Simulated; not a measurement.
# Rb4Se4Cr2, r2SCAN: a self-consistent calculation at fixed positions

Program: an electronic-structure code (development build), plane waves with its own PAW datasets. The cell is a known structure type with other elements put in, at an estimated volume. It was generated, and needn't be a real material.

## Input

Lengths are in Å, energies in eV and positions fractional. Keys for the starting density, mixing and convergence are left out.

```yaml
crystal:
  lattice:
    - [0.0, 0.0, 6.614103]
    - [7.396849, 0.0, 0.0]
    - [3.698425, 6.897321, -3.307052]
  atoms:
    - { symbol: Rb, position: [0.14753, 0.19177, 0.29506] }
    - { symbol: Rb, position: [0.85247, 0.80823, 0.70494] }
    - { symbol: Rb, position: [0.35247, 0.48683, 0.70494] }
    - { symbol: Rb, position: [0.64753, 0.51317, 0.29506] }
    - { symbol: Se, position: [0.89752, 0.29268, 0.79504] }
    - { symbol: Se, position: [0.10248, 0.70732, 0.20496] }
    - { symbol: Se, position: [0.60248, 0.08772, 0.20496] }
    - { symbol: Se, position: [0.39752, 0.91228, 0.79504] }
    - { symbol: Cr, position: [0.25, 0.0, 0.0] }
    - { symbol: Cr, position: [0.75, 0.0, 0.0] }
kpoints:
  mp_grid: { grid: [3, 3, 3], shift: [0.0, 0.0, 0.5] }
magnetization:
  spin_polarized: false
scf:
  occupations: { method: methfessel_paxton, width: 0.0192 }
  lower_state_search: "off"
hamiltonian:
  pseudopotentials: { kind: paw }
  xc: r2scan
basis:
  ecutwfc: 500
```

## Result

- Free energy: -41795.4451 eV per cell, -4179.5445 eV per atom (its zero depends on the PAW datasets)
- Energy extrapolated to zero smearing: -41795.4450 eV per cell
- Valence electrons: 128
- k-points at the start of the run: 8
- Spin: not polarised

Electrons near each atom are the smooth valence density's integral over a sphere (radii in Å: Rb 1.40, Se 1.40, Cr 1.40). The spheres may overlap, only waves up to 11 Å⁻¹ are summed, and the values aren't ionic charges.

| Atom | Electrons |
|---|---|
| Rb 1 | 7.46 |
| Rb 2 | 7.46 |
| Rb 3 | 7.46 |
| Rb 4 | 7.46 |
| Se 5 | 15.04 |
| Se 6 | 15.04 |
| Se 7 | 15.04 |
| Se 8 | 15.04 |
| Cr 9 | 13.04 |
| Cr 10 | 13.04 |

Long-wave Fourier components of the smooth valence density, as its integral over the cell times exp(-iG·r), in electrons:

| h k l | d, Å | Re | Im |
|---|---|---|---|
| 0 0 1 | 6.897 | 33.9 | 0.00 |
| 0 1 0 | 6.519 | 33.3 | 0.00 |
| 0 1 1 | 6.519 | 33.3 | 0.00 |
| 1 -1 0 | 4.011 | -27.7 | 0.00 |
| 1 1 1 | 4.011 | 27.7 | 0.00 |
| 1 1 -1 | 4.011 | -27.7 | 0.00 |
| 1 -1 -2 | 4.011 | 27.7 | 0.00 |
| 0 1 2 | 3.905 | 25.7 | 0.00 |
| 0 1 -1 | 3.905 | 25.7 | 0.00 |
| 0 2 1 | 3.698 | -24.3 | 0.00 |
| 0 0 2 | 3.449 | -36.4 | 0.00 |
| 2 0 -1 | 3.307 | 45.3 | 0.00 |
| 0 2 0 | 3.259 | 12.3 | 0.00 |
| 0 2 2 | 3.259 | 12.3 | 0.00 |

This state isn't known to be the ground state.
